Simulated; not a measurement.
# Fe2Nb2O8, r2SCAN: a self-consistent calculation at fixed positions

Program: an electronic-structure code (development build), plane waves with its own PAW datasets. The cell is strained, with displaced atoms. It was generated, and needn't be a real material.

## Input

Lengths are in Å, energies in eV and positions fractional. Keys for the starting density, mixing and convergence are left out.

```yaml
crystal:
  lattice:
    - [4.96527, 0.023445, -0.06232]
    - [0.026334, 5.787689, -0.055639]
    - [-0.062722, -0.046036, 4.590522]
  atoms:
    - { symbol: Fe, position: [0.231111, 0.667221, 0.495207] }
    - { symbol: Fe, position: [0.745741, 0.331513, 0.51991] }
    - { symbol: Nb, position: [0.24759, 0.185437, 0.980666] }
    - { symbol: Nb, position: [0.748185, 0.818283, 0.012057] }
    - { symbol: O, position: [0.930048, 0.082973, 0.755284] }
    - { symbol: O, position: [0.621889, 0.096824, 0.243865] }
    - { symbol: O, position: [0.044523, 0.893361, 0.2701] }
    - { symbol: O, position: [0.439106, 0.885037, 0.781237] }
    - { symbol: O, position: [0.43269, 0.368407, 0.727583] }
    - { symbol: O, position: [0.064323, 0.367674, 0.244639] }
    - { symbol: O, position: [0.566964, 0.625301, 0.267051] }
    - { symbol: O, position: [0.905011, 0.615442, 0.704849] }
kpoints:
  mp_grid: { grid: [4, 3, 4], shift: [0.0, 0.0, 0.0] }
magnetization:
  spin_polarized: false
scf:
  occupations: { method: tetrahedron }
  lower_state_search: "off"
hamiltonian:
  pseudopotentials: { kind: paw }
  xc: r2scan
basis:
  ecutwfc: 500
```

## Result

- Free energy: -22649.9745 eV per cell, -1887.4979 eV per atom (its zero depends on the PAW datasets)
- Valence electrons: 106
- k-points at the start of the run: 26
- Spin: not polarised

Electrons near each atom are the smooth valence density's integral over a sphere (radii in Å: Fe 1.40, Nb 1.40, O 0.95). The spheres may overlap, only waves up to 11 Å⁻¹ are summed, and the values aren't ionic charges.

| Atom | Electrons |
|---|---|
| Fe 1 | 15.87 |
| Fe 2 | 16.13 |
| Nb 3 | 11.94 |
| Nb 4 | 12.23 |
| O 5 | 5.75 |
| O 6 | 5.72 |
| O 7 | 5.76 |
| O 8 | 5.79 |
| O 9 | 5.79 |
| O 10 | 5.75 |
| O 11 | 5.74 |
| O 12 | 5.73 |

Long-wave Fourier components of the smooth valence density, as its integral over the cell times exp(-iG·r), in electrons:

| h k l | d, Å | Re | Im |
|---|---|---|---|
| 0 1 0 | 5.787 | -3.22 | 0.49 |
| 1 0 0 | 4.964 | 2.03 | 3.59 |
| 0 0 1 | 4.589 | -10.3 | 1.36 |
| 1 1 0 | 3.784 | 6.58 | 2.15 |
| 1 -1 0 | 3.751 | -5.02 | 1.09 |
| 0 1 -1 | 3.630 | 17.8 | -0.47 |
| 0 1 1 | 3.562 | 23.3 | -1.38 |
| 1 0 -1 | 3.414 | -3.18 | 1.12 |
| 1 0 1 | 3.327 | -1.64 | -2.45 |
| 1 1 -1 | 2.967 | -31.6 | -2.28 |
| 1 -1 -1 | 2.914 | 24.3 | 4.04 |
| 1 -1 1 | 2.894 | 34.1 | 3.89 |
| 0 2 0 | 2.893 | -15.0 | 0.86 |
| 1 1 1 | 2.874 | -28.9 | -3.09 |

This state isn't known to be the ground state.
